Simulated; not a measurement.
# AuCl4Tl2, a composed functional: a self-consistent calculation at fixed positions

Program: an electronic-structure code (development build), plane waves with its own PAW datasets. The cell is a known structure type with other elements put in, then strained and with its atoms displaced. It was generated, and needn't be a real material.

## Input

Lengths are in Å, energies in eV and positions fractional. Keys for the starting density, mixing and convergence are left out.

```yaml
crystal:
  lattice:
    - [7.188537, -0.01735, -0.076758]
    - [-0.01735, 7.324411, 0.041871]
    - [-0.045885, 0.02503, 4.192661]
  atoms:
    - { symbol: Au, position: [0.014676, 0.99522, 0.019979] }
    - { symbol: Cl, position: [0.229533, 0.223939, 0.986008] }
    - { symbol: Cl, position: [0.825572, 0.194395, 0.037914] }
    - { symbol: Cl, position: [0.766746, 0.778418, 0.001597] }
    - { symbol: Cl, position: [0.216466, 0.763941, 0.993486] }
    - { symbol: Tl, position: [0.993092, 0.52028, 0.449542] }
    - { symbol: Tl, position: [0.487706, 0.985445, 0.493283] }
kpoints:
  mp_grid: { grid: [3, 3, 4], shift: [0.5, 0.5, 0.0] }
magnetization:
  spin_polarized: false
scf:
  occupations: { method: fermi_dirac }
  lower_state_search: "off"
hamiltonian:
  pseudopotentials: { kind: paw }
  xc: { exchange: r2scan, correlation: pbesol }
basis:
  ecutwfc: 500
```

## Result

- Free energy: -40473.4063 eV per cell, -5781.9152 eV per atom (its zero depends on the PAW datasets)
- Energy extrapolated to zero smearing: -40473.3530 eV per cell
- Valence electrons: 73
- k-points at the start of the run: 19
- Spin: not polarised

Electrons near each atom are the smooth valence density's integral over a sphere (radii in Å: Au 1.40, Cl 1.28, Tl 1.40). The spheres may overlap, only waves up to 11 Å⁻¹ are summed, and the values aren't ionic charges.

| Atom | Electrons |
|---|---|
| Au 1 | 18.46 |
| Cl 2 | 6.32 |
| Cl 3 | 6.67 |
| Cl 4 | 6.28 |
| Cl 5 | 6.36 |
| Tl 6 | 11.12 |
| Tl 7 | 11.10 |

Long-wave Fourier components of the smooth valence density, as its integral over the cell times exp(-iG·r), in electrons:

| h k l | d, Å | Re | Im |
|---|---|---|---|
| 0 1 0 | 7.324 | 22.1 | 3.32 |
| 1 0 0 | 7.187 | 22.8 | -2.50 |
| 1 -1 0 | 5.142 | -2.33 | -0.81 |
| 1 1 0 | 5.118 | -3.96 | -1.88 |
| 0 0 1 | 4.192 | 16.4 | -5.59 |
| 0 2 0 | 3.662 | 13.4 | -1.75 |
| 0 1 1 | 3.656 | 15.9 | -0.76 |
| 1 0 -1 | 3.655 | 16.1 | 2.88 |
| 0 1 -1 | 3.620 | 16.5 | -1.16 |
| 2 0 0 | 3.594 | 14.2 | 1.11 |
| 1 0 1 | 3.587 | 18.7 | -5.60 |
| 1 -1 -1 | 3.287 | 28.3 | -0.46 |
| 1 -2 0 | 3.269 | 8.69 | 3.28 |
| 1 2 0 | 3.257 | 9.79 | -3.80 |

This state isn't known to be the ground state.
